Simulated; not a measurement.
# Te4Se2La2, r2SCAN: a self-consistent calculation at fixed positions

Program: an electronic-structure code (development build), plane waves with its own PAW datasets. The cell is a slab in vacuum. It was generated, and needn't be a real material.

## Input

Lengths are in Å, energies in eV and positions fractional. Keys for the starting density, mixing and convergence are left out.

```yaml
crystal:
  lattice:
    - [6.200525, 0.0, 0.0]
    - [1.554167, 13.034439, 0.0]
    - [0.0, 0.0, 19.7165375]
  atoms:
    - { symbol: Te, position: [0.79128, 0.84988, 0.43111018] }
    - { symbol: Te, position: [0.485552, 0.14876, 0.49297285] }
    - { symbol: Te, position: [0.009769, 0.151939, 0.48923157] }
    - { symbol: Te, position: [0.341909, 0.866456, 0.43136279] }
    - { symbol: Se, position: [0.08827, 0.618056, 0.53880052] }
    - { symbol: Se, position: [0.651654, 0.423199, 0.54067446] }
    - { symbol: La, position: [0.142676, 0.402329, 0.56888982] }
    - { symbol: La, position: [0.653771, 0.679083, 0.52822554] }
kpoints:
  mp_grid: { grid: [3, 2, 1], shift: [0.0, 0.5, 0.0] }
magnetization:
  spin_polarized: false
scf:
  occupations: { method: methfessel_paxton, width: 0.0316 }
  lower_state_search: "off"
hamiltonian:
  pseudopotentials: { kind: paw }
  xc: r2scan
efield:
  axis: 3
  dipole_correction: true
  amplitude: -0.019
basis:
  ecutwfc: 500
```

## Result

- Free energy: -51468.9747 eV per cell, -6433.6218 eV per atom (its zero depends on the PAW datasets)
- Energy extrapolated to zero smearing: -51468.9729 eV per cell
- Valence electrons: 118
- k-points at the start of the run: 3
- Spin: not polarised

Electrons near each atom are the smooth valence density's integral over a sphere (radii in Å: Te 1.40, Se 1.40, La 1.40). The spheres may overlap, only waves up to 11 Å⁻¹ are summed, and the values aren't ionic charges.

| Atom | Electrons |
|---|---|
| Te 1 | 14.03 |
| Te 2 | 13.90 |
| Te 3 | 13.90 |
| Te 4 | 13.98 |
| Se 5 | 15.09 |
| Se 6 | 14.93 |
| La 7 | 8.04 |
| La 8 | 8.12 |

Long-wave Fourier components of the smooth valence density, as the integral over the cell of the density times exp(-iG·r), in electrons:

| h k l | d, Å | Re | Im |
|---|---|---|---|
| 0 0 1 | 19.716 | -111 | -1.02 |
| 0 1 0 | 13.034 | -0.41 | 5.54 |
| 0 1 1 | 10.873 | 9.27 | -22.9 |
| 0 1 -1 | 10.873 | -8.01 | 15.7 |
| 0 0 2 | 9.858 | 92.3 | 0.90 |
| 0 1 2 | 7.863 | -15.6 | 32.9 |
| 0 1 -2 | 7.863 | 13.3 | -36.2 |
| 0 0 3 | 6.572 | -66.7 | 0.96 |
| 0 2 0 | 6.517 | -7.29 | -0.78 |
| 0 2 1 | 6.188 | 15.5 | 9.46 |
| 0 2 -1 | 6.188 | -1.28 | -2.08 |
| 1 0 0 | 6.157 | 0.44 | 4.42 |
| 1 0 1 | 5.877 | 0.48 | -1.01 |
| 1 0 -1 | 5.877 | -1.14 | -7.90 |

This state isn't known to be the ground state.
